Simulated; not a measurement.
# H2Er, PBE: a self-consistent calculation at fixed positions

Program: an electronic-structure code (development build), plane waves with its own PAW datasets. The cell is a crystal's, with a point defect. It was generated, and needn't be a real material.

## Input

Lengths are in Å, energies in eV and positions fractional. Keys for the starting density, mixing and convergence are left out.

```yaml
crystal:
  lattice:
    - [-0.14595, 2.616244, 2.411908]
    - [2.578345, -0.065993, 2.331951]
    - [2.512343, 2.470286, 8.0e-06]
  atoms:
    - { symbol: H, position: [0.989118, 0.996873, 0.005849] }
    - { symbol: Er, position: [0.251468, 0.245196, 0.241463], spin: -4.28 }
    - { symbol: H, position: [0.75596, 0.743923, 0.752169] }
kpoints:
  mp_grid: { grid: [6, 6, 6], shift: [0.0, 0.5, 0.5] }
magnetization:
  spin_polarized: true
scf:
  occupations: { method: fermi_dirac }
  lower_state_search: "off"
hamiltonian:
  pseudopotentials: { kind: paw }
  xc: pbe
basis:
  ecutwfc: 420
```

## Result

- Free energy: -12120.1861 eV per cell, -4040.0620 eV per atom (its zero depends on the PAW datasets)
- Valence electrons: 24
- Spin: collinear
- Total spin moment of the cell: about -2.0 μB

Electrons near each atom are the smooth valence density's integral over a sphere (radii in Å: H 0.66, Er 1.40). The spheres may overlap, only waves up to 11 Å⁻¹ are summed, and the values aren't ionic charges. The spin moments are the program's own, from other spheres that don't overlap.

| Atom | Electrons | Spin moment, μB |
|---|---|---|
| H 1 | 0.71 | 0.01 |
| Er 2 | 20.04 | -2.38 |
| H 3 | 0.62 | 0.00 |

Long-wave Fourier components of the smooth valence density, as its integral over the cell times exp(-iG·r), in electrons:

| h k l | d, Å | Re | Im |
|---|---|---|---|
| 1 0 0 | 3.042 | 0.66 | -13.9 |
| 0 1 0 | 2.911 | 1.15 | -13.5 |
| 1 1 1 | 2.828 | -0.31 | 13.2 |
| 0 0 1 | 2.827 | 1.50 | -13.3 |
| 0 1 1 | 2.611 | -13.1 | -1.12 |
| 1 0 1 | 2.569 | -12.9 | -0.53 |
| 1 1 0 | 2.370 | -12.1 | -0.22 |
| 1 -1 0 | 1.910 | 10.6 | -0.40 |
| 1 0 -1 | 1.782 | 9.58 | -0.54 |
| 2 1 1 | 1.769 | 9.48 | 0.58 |
| 1 1 2 | 1.762 | 9.39 | 1.11 |
| 1 2 1 | 1.729 | 9.14 | 0.91 |
| 0 1 -1 | 1.716 | 9.07 | -0.17 |
| 1 -1 -1 | 1.613 | 1.02 | 7.28 |

This state isn't known to be the ground state. An open f shell has many self-consistent states, and a run often ends in a higher one.
